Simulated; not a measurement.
# Na5SCoO2, PBE: a self-consistent calculation at fixed positions

Program: an electronic-structure code (development build), plane waves with its own PAW datasets. The cell is strained, with displaced atoms. It was generated, and needn't be a real material.

## Input

Lengths are in Å, energies in eV and positions fractional. Keys for the starting density, mixing and convergence are left out.

```yaml
crystal:
  lattice:
    - [4.677865, 0.052731, 0.01864]
    - [0.052731, 4.63087, 0.025364]
    - [0.032659, 0.044439, 8.333107]
  atoms:
    - { symbol: Na, position: [0.002222, 0.010364, 0.504471] }
    - { symbol: S, position: [0.509742, 0.523276, 0.505517] }
    - { symbol: Na, position: [0.996397, 0.519662, 0.250591] }
    - { symbol: Na, position: [0.48099, 0.995372, 0.257155] }
    - { symbol: Na, position: [0.028516, 0.488391, 0.746965] }
    - { symbol: Na, position: [0.49335, 0.00686, 0.734219] }
    - { symbol: Co, position: [0.984095, 0.028113, 0.997616] }
    - { symbol: O, position: [0.003445, 0.01873, 0.221026] }
    - { symbol: O, position: [0.999468, 0.995562, 0.787513] }
kpoints:
  mp_grid: { grid: [4, 4, 2], shift: [0.5, 0.0, 0.0] }
magnetization:
  spin_polarized: false
scf:
  occupations: { method: fermi_dirac }
  lower_state_search: "off"
hamiltonian:
  pseudopotentials: { kind: paw }
  xc: pbe
basis:
  ecutwfc: 420
```

## Result

- Free energy: -14598.8575 eV per cell, -1622.0953 eV per atom (its zero depends on the PAW datasets)
- Energy extrapolated to zero smearing: -14598.6890 eV per cell
- Valence electrons: 80
- k-points at the start of the run: 16
- Spin: not polarised

Electrons near each atom are the smooth valence density's integral over a sphere (radii in Å: Na 1.40, S 1.32, Co 1.39, O 0.95). The spheres may overlap, only waves up to 11 Å⁻¹ are summed, and the values aren't ionic charges.

| Atom | Electrons |
|---|---|
| Na 1 | 8.30 |
| S 2 | 5.22 |
| Na 3 | 8.34 |
| Na 4 | 8.34 |
| Na 5 | 8.33 |
| Na 6 | 8.32 |
| Co 7 | 17.07 |
| O 8 | 5.62 |
| O 9 | 5.66 |

Long-wave Fourier components of the smooth valence density, as its integral over the cell times exp(-iG·r), in electrons:

| h k l | d, Å | Re | Im |
|---|---|---|---|
| 0 0 1 | 8.333 | 3.28 | 0.56 |
| 1 0 0 | 4.677 | 28.8 | -0.86 |
| 0 1 0 | 4.630 | 28.8 | -2.66 |
| 0 0 2 | 4.166 | -13.4 | -0.77 |
| 1 0 1 | 4.092 | 14.7 | 1.42 |
| 0 1 1 | 4.066 | 13.2 | -2.54 |
| 1 0 -1 | 4.065 | 13.1 | 1.31 |
| 0 1 -1 | 4.029 | 10.6 | -2.83 |
| 1 1 0 | 3.328 | 5.11 | -2.32 |
| 1 -1 0 | 3.254 | 4.72 | 4.00 |
| 1 0 2 | 3.123 | 7.82 | 4.77 |
| 0 1 2 | 3.114 | 7.78 | -1.99 |
| 1 1 1 | 3.105 | 4.39 | 0.50 |
| 1 0 -2 | 3.099 | 8.07 | 2.38 |

This state isn't known to be the ground state.
